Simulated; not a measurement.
# N2Au2P2Tl6, r2SCAN: a self-consistent calculation at fixed positions

Program: an electronic-structure code (development build), plane waves with its own PAW datasets. The cell is a known structure type with other elements put in, at an estimated volume. It was generated, and needn't be a real material.

## Input

Lengths are in Å, energies in eV and positions fractional. Keys for the starting density, mixing and convergence are left out.

```yaml
crystal:
  lattice:
    - [5.879532, 3.442939, 0.0]
    - [5.879532, -3.442939, 0.0]
    - [-1.86055, -3.442939, -6.911408]
  atoms:
    - { symbol: "N", position: [0.0527, 0.28499, 0.76771] }
    - { symbol: "N", position: [0.9473, 0.71501, 0.23229] }
    - { symbol: Au, position: [0.2386, 0.7614, 0.0] }
    - { symbol: Au, position: [0.7614, 0.2386, 0.0] }
    - { symbol: P, position: [0.3787, 0.0303, 0.3484] }
    - { symbol: P, position: [0.6213, 0.9697, 0.6516] }
    - { symbol: Tl, position: [0.42261, 0.2355, 0.18711] }
    - { symbol: Tl, position: [0.57739, 0.7645, 0.81289] }
    - { symbol: Tl, position: [0.99352, 0.80697, 0.67271] }
    - { symbol: Tl, position: [0.52032, 0.67919, 0.32729] }
    - { symbol: Tl, position: [0.00648, 0.19303, 0.32729] }
    - { symbol: Tl, position: [0.47968, 0.32081, 0.67271] }
kpoints:
  mp_grid: { grid: [4, 3, 3], shift: [0.5, 0.5, 0.0] }
magnetization:
  spin_polarized: false
scf:
  occupations: { method: fermi_dirac }
  lower_state_search: "off"
hamiltonian:
  pseudopotentials: { kind: paw }
  xc: r2scan
basis:
  ecutwfc: 500
```

## Result

- Free energy: -97338.9287 eV per cell, -8111.5774 eV per atom (its zero depends on the PAW datasets)
- Energy extrapolated to zero smearing: -97338.7763 eV per cell
- Valence electrons: 136
- k-points at the start of the run: 18
- Spin: not polarised

Electrons near each atom are the smooth valence density's integral over a sphere (radii in Å: N 1.02, Au 1.40, P 1.39, Tl 1.40). The spheres may overlap, only waves up to 11 Å⁻¹ are summed, and the values aren't ionic charges.

| Atom | Electrons |
|---|---|
| N 1 | 4.20 |
| N 2 | 4.20 |
| Au 3 | 18.18 |
| Au 4 | 18.18 |
| P 5 | 6.05 |
| P 6 | 6.05 |
| Tl 7 | 11.50 |
| Tl 8 | 11.50 |
| Tl 9 | 11.74 |
| Tl 10 | 11.74 |
| Tl 11 | 11.74 |
| Tl 12 | 11.74 |

Long-wave Fourier components of the smooth valence density, as its integral over the cell times exp(-iG·r), in electrons:

| h k l | d, Å | Re | Im |
|---|---|---|---|
| 0 0 1 | 6.911 | 18.4 | 0.00 |
| 0 1 0 | 5.701 | 7.79 | 0.00 |
| 1 0 -1 | 5.701 | 7.79 | 0.00 |
| 1 1 0 | 5.677 | 23.6 | 0.00 |
| 0 1 1 | 5.171 | -12.1 | 0.00 |
| 1 0 0 | 5.171 | -12.1 | 0.00 |
| 1 1 -1 | 5.083 | 38.3 | 0.00 |
| 1 1 1 | 3.916 | 10.6 | 0.00 |
| 0 1 -1 | 3.892 | 9.36 | 0.00 |
| 1 0 -2 | 3.892 | 9.36 | 0.00 |
| 0 0 2 | 3.456 | -11.4 | 0.00 |
| 1 -1 -1 | 3.443 | -29.4 | 0.00 |
| 0 1 2 | 3.412 | -6.48 | 0.00 |
| 1 0 1 | 3.412 | -6.48 | 0.00 |

This state isn't known to be the ground state.
